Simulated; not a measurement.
# LiCs2F6Ga, BLYP: a self-consistent calculation at fixed positions

Program: an electronic-structure code (development build), plane waves with its own PAW datasets. The cell matches entry 1529579 of the Crystallography Open Database, at 1.010 times its volume per atom.

## Input

Lengths are in Å, energies in eV and positions fractional. Keys for the starting density, mixing and convergence are left out.

```yaml
crystal:
  lattice:
    - [3.134568, 5.429228, 0.0]
    - [-3.134568, 5.429228, 0.0]
    - [0.0, 0.0, 5.102388]
  atoms:
    - { symbol: Li, position: [0.0, 0.0, 0.5] }
    - { symbol: Cs, position: [0.3333, 0.3333, 0.2699] }
    - { symbol: Cs, position: [0.6666, 0.6667, 0.7301] }
    - { symbol: F, position: [0.1388, 0.1392, 0.7618] }
    - { symbol: F, position: [0.722, 0.1388, 0.7618] }
    - { symbol: F, position: [0.1392, 0.722, 0.7618] }
    - { symbol: F, position: [0.278, 0.8608, 0.2382] }
    - { symbol: F, position: [0.8608, 0.8612, 0.2382] }
    - { symbol: F, position: [0.8612, 0.278, 0.2382] }
    - { symbol: Ga, position: [0.0, 0.0, 0.0] }
kpoints:
  mp_grid: { grid: [4, 4, 4], shift: [0.0, 0.0, 0.5] }
magnetization:
  spin_polarized: false
scf:
  occupations: { method: fermi_dirac }
  lower_state_search: "off"
hamiltonian:
  pseudopotentials: { kind: paw }
  xc: blyp
basis:
  ecutwfc: 420
```

## Result

- Free energy: -20253.4570 eV per cell, -2025.3457 eV per atom (its zero depends on the PAW datasets)
- Energy extrapolated to zero smearing: -20253.4570 eV per cell
- Valence electrons: 76
- k-points at the start of the run: 20
- Spin: not polarised

Electrons near each atom are the smooth valence density's integral over a sphere (radii in Å: Li 1.40, Cs 1.40, F 0.96, Ga 1.40). The spheres may overlap, only waves up to 11 Å⁻¹ are summed, and the values aren't ionic charges.

| Atom | Electrons |
|---|---|
| Li 1 | 3.67 |
| Cs 2 | 6.68 |
| Cs 3 | 6.68 |
| F 4 | 6.71 |
| F 5 | 6.71 |
| F 6 | 6.72 |
| F 7 | 6.71 |
| F 8 | 6.71 |
| F 9 | 6.72 |
| Ga 10 | 12.93 |

Long-wave Fourier components of the smooth valence density, as its integral over the cell times exp(-iG·r), in electrons:

| h k l | d, Å | Re | Im |
|---|---|---|---|
| 0 1 0 | 5.429 | 22.0 | 0.00 |
| 1 0 0 | 5.429 | 22.0 | 0.00 |
| 1 1 0 | 5.429 | 22.0 | 0.00 |
| 0 0 1 | 5.102 | 10.0 | 0.00 |
| 0 1 1 | 3.718 | 8.53 | 0.00 |
| 0 1 -1 | 3.718 | 9.97 | 0.00 |
| 1 0 1 | 3.718 | 8.54 | 0.00 |
| 1 0 -1 | 3.718 | 9.97 | 0.00 |
| 1 1 1 | 3.718 | 9.97 | 0.00 |
| 1 1 -1 | 3.718 | 8.54 | 0.00 |
| 1 2 0 | 3.135 | 9.24 | 0.06 |
| 1 -1 0 | 3.135 | 9.24 | 0.06 |
| 2 1 0 | 3.135 | 9.24 | -0.05 |
| 0 2 0 | 2.715 | -5.56 | 0.00 |

This state isn't known to be the ground state.
